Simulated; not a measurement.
# NaFeZr2F10, r2SCAN: a self-consistent calculation at fixed positions

Program: an electronic-structure code (development build), plane waves with its own PAW datasets. The cell is a crystal's, with a point defect. It was generated, and needn't be a real material.

## Input

Lengths are in Å, energies in eV and positions fractional. Keys for the starting density, mixing and convergence are left out.

```yaml
crystal:
  lattice:
    - [4.447591, 3.239535, -0.042691]
    - [4.459457, -3.255511, 0.076919]
    - [3.339724, 0.117529, -6.561373]
  atoms:
    - { symbol: Na, position: [0.996962, 0.018836, 0.98675] }
    - { symbol: Fe, position: [0.001343, 0.993113, 0.498999] }
    - { symbol: Zr, position: [0.490748, 0.505897, 0.76184] }
    - { symbol: Zr, position: [0.51148, 0.492072, 0.245236] }
    - { symbol: F, position: [0.502477, 0.49261, 0.509772] }
    - { symbol: F, position: [0.33347, 0.682741, 0.000711] }
    - { symbol: F, position: [0.679929, 0.321853, 0.004664] }
    - { symbol: F, position: [0.245728, 0.250871, 0.34942] }
    - { symbol: F, position: [0.746615, 0.755961, 0.654291] }
    - { symbol: F, position: [0.260834, 0.272135, 0.872948] }
    - { symbol: F, position: [0.216602, 0.800817, 0.689159] }
    - { symbol: F, position: [0.193029, 0.785471, 0.319041] }
    - { symbol: F, position: [0.779249, 0.199722, 0.303966] }
    - { symbol: F, position: [0.802526, 0.20751, 0.70372] }
kpoints:
  mp_grid: { grid: [4, 4, 3], shift: [0.0, 0.5, 0.0] }
magnetization:
  spin_polarized: false
scf:
  occupations: { method: fermi_dirac, width: 0.0787 }
  lower_state_search: "off"
hamiltonian:
  pseudopotentials: { kind: paw }
  xc: r2scan
basis:
  ecutwfc: 500
```

## Result

- Free energy: -22476.4506 eV per cell, -1605.4608 eV per atom (its zero depends on the PAW datasets)
- Energy extrapolated to zero smearing: -22476.4093 eV per cell
- Valence electrons: 119
- k-points at the start of the run: 24
- Spin: not polarised

Electrons near each atom are the smooth valence density's integral over a sphere (radii in Å: Na 1.40, Fe 1.40, Zr 1.40, F 0.96). The spheres may overlap, only waves up to 11 Å⁻¹ are summed, and the values aren't ionic charges.

| Atom | Electrons |
|---|---|
| Na 1 | 8.59 |
| Fe 2 | 16.11 |
| Zr 3 | 11.09 |
| Zr 4 | 10.64 |
| F 5 | 6.94 |
| F 6 | 6.82 |
| F 7 | 6.84 |
| F 8 | 6.77 |
| F 9 | 6.79 |
| F 10 | 6.84 |
| F 11 | 6.83 |
| F 12 | 6.83 |
| F 13 | 6.84 |
| F 14 | 6.81 |

Long-wave Fourier components of the smooth valence density, as its integral over the cell times exp(-iG·r), in electrons:

| h k l | d, Å | Re | Im |
|---|---|---|---|
| 0 0 1 | 6.571 | -11.1 | 5.91 |
| 0 1 0 | 5.079 | -1.25 | -7.01 |
| 1 0 0 | 4.980 | -1.60 | -5.84 |
| 1 0 1 | 4.741 | -13.4 | -3.09 |
| 0 1 1 | 4.641 | -15.6 | -6.26 |
| 1 1 1 | 4.388 | -3.40 | -4.98 |
| 1 1 0 | 3.976 | 59.4 | 1.00 |
| 0 1 -1 | 3.594 | -2.23 | -6.18 |
| 1 0 -1 | 3.482 | -4.04 | -2.45 |
| 1 1 2 | 3.392 | 7.41 | -5.29 |
| 0 0 2 | 3.285 | 2.05 | 7.42 |
| 1 -1 0 | 3.246 | 27.5 | 0.84 |
| 1 0 2 | 3.244 | 32.2 | 0.58 |
| 0 1 2 | 3.156 | 31.3 | 1.42 |

This state isn't known to be the ground state.
